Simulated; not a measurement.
# C2Tb, r2SCAN +U: a self-consistent calculation at fixed positions

Program: an electronic-structure code (development build), plane waves with its own PAW datasets. The cell is a slab in vacuum. It was generated, and needn't be a real material.

## Input

Lengths are in Å, energies in eV and positions fractional. Keys for the starting density, mixing and convergence are left out.

```yaml
crystal:
  lattice:
    - [3.695448, 0.0, 0.0]
    - [0.002223, -3.695458, 0.0]
    - [0.0, 0.0, 18.43919351]
  atoms:
    - { symbol: C, position: [0.761371, 0.742006, 0.53902539], spin: 0.0 }
    - { symbol: C, position: [0.700327, 0.733611, 0.46097461], spin: 0.0 }
    - { symbol: Tb, position: [0.28421, 0.258446, 0.4968731], spin: 6.0 }
kpoints:
  mp_grid: { grid: [5, 5, 1], shift: [0.0, 0.0, 0.0] }
magnetization:
  spin_polarized: true
scf:
  occupations: { method: fermi_dirac }
hamiltonian:
  pseudopotentials: { kind: paw }
  xc: r2scan
  hubbard:
    projectors: all-electron-ortho-atomic
    sites: [{ species: Tb, l: f, u_eff: 2.57 }]
efield:
  axis: 3
  dipole_correction: true
  amplitude: -0.215
basis:
  ecutwfc: 500
```

## Result

- Free energy: -10458.0930 eV per cell, -3486.0310 eV per atom (its zero depends on the PAW datasets)
- Energy extrapolated to zero smearing: -10458.0722 eV per cell
- Valence electrons: 27
- k-points at the start of the run: 13
- Spin: collinear
- Total spin moment of the cell: about 6.6 μB

Electrons near each atom are the smooth valence density's integral over a sphere (radii in Å: C 1.06, Tb 1.40). The spheres may overlap, only waves up to 11 Å⁻¹ are summed, and the values aren't ionic charges. The spin moments are the program's own, from other spheres that don't overlap.

| Atom | Electrons | Spin moment, μB |
|---|---|---|
| C 1 | 3.81 | 0.03 |
| C 2 | 3.87 | 0.02 |
| Tb 3 | 16.61 | 6.04 |

Eigenvalues of the Hubbard occupation matrices (spin up; spin down):

- Tb 3 4f: 1.00 1.00 1.00 1.00 1.00 1.00 1.00; 0.00 0.00 0.01 0.01 0.01 0.02 1.00

Long-wave Fourier components of the smooth valence density, as its integral over the cell times exp(-iG·r), in electrons:

| h k l | d, Å | Re | Im |
|---|---|---|---|
| 0 0 1 | 18.439 | -26.3 | -0.34 |
| 0 0 2 | 9.220 | 24.3 | 0.66 |
| 0 0 3 | 6.146 | -21.4 | -0.94 |
| 0 0 4 | 4.610 | 18.2 | 1.17 |
| 0 1 0 | 3.696 | -1.16 | -7.23 |
| 1 0 0 | 3.695 | -3.52 | -7.06 |
| 0 0 5 | 3.688 | -15.0 | -1.33 |
| 0 1 1 | 3.623 | 0.88 | 7.43 |
| 0 1 -1 | 3.623 | 1.38 | 7.32 |
| 1 0 1 | 3.623 | 3.17 | 7.57 |
| 1 0 -1 | 3.623 | 3.74 | 6.85 |
| 0 1 2 | 3.430 | -0.55 | -7.89 |
| 0 1 -2 | 3.430 | -1.54 | -7.68 |
| 1 0 2 | 3.430 | -2.73 | -8.28 |

This state isn't known to be the ground state. An open f shell has many self-consistent states, and a run often ends in a higher one.
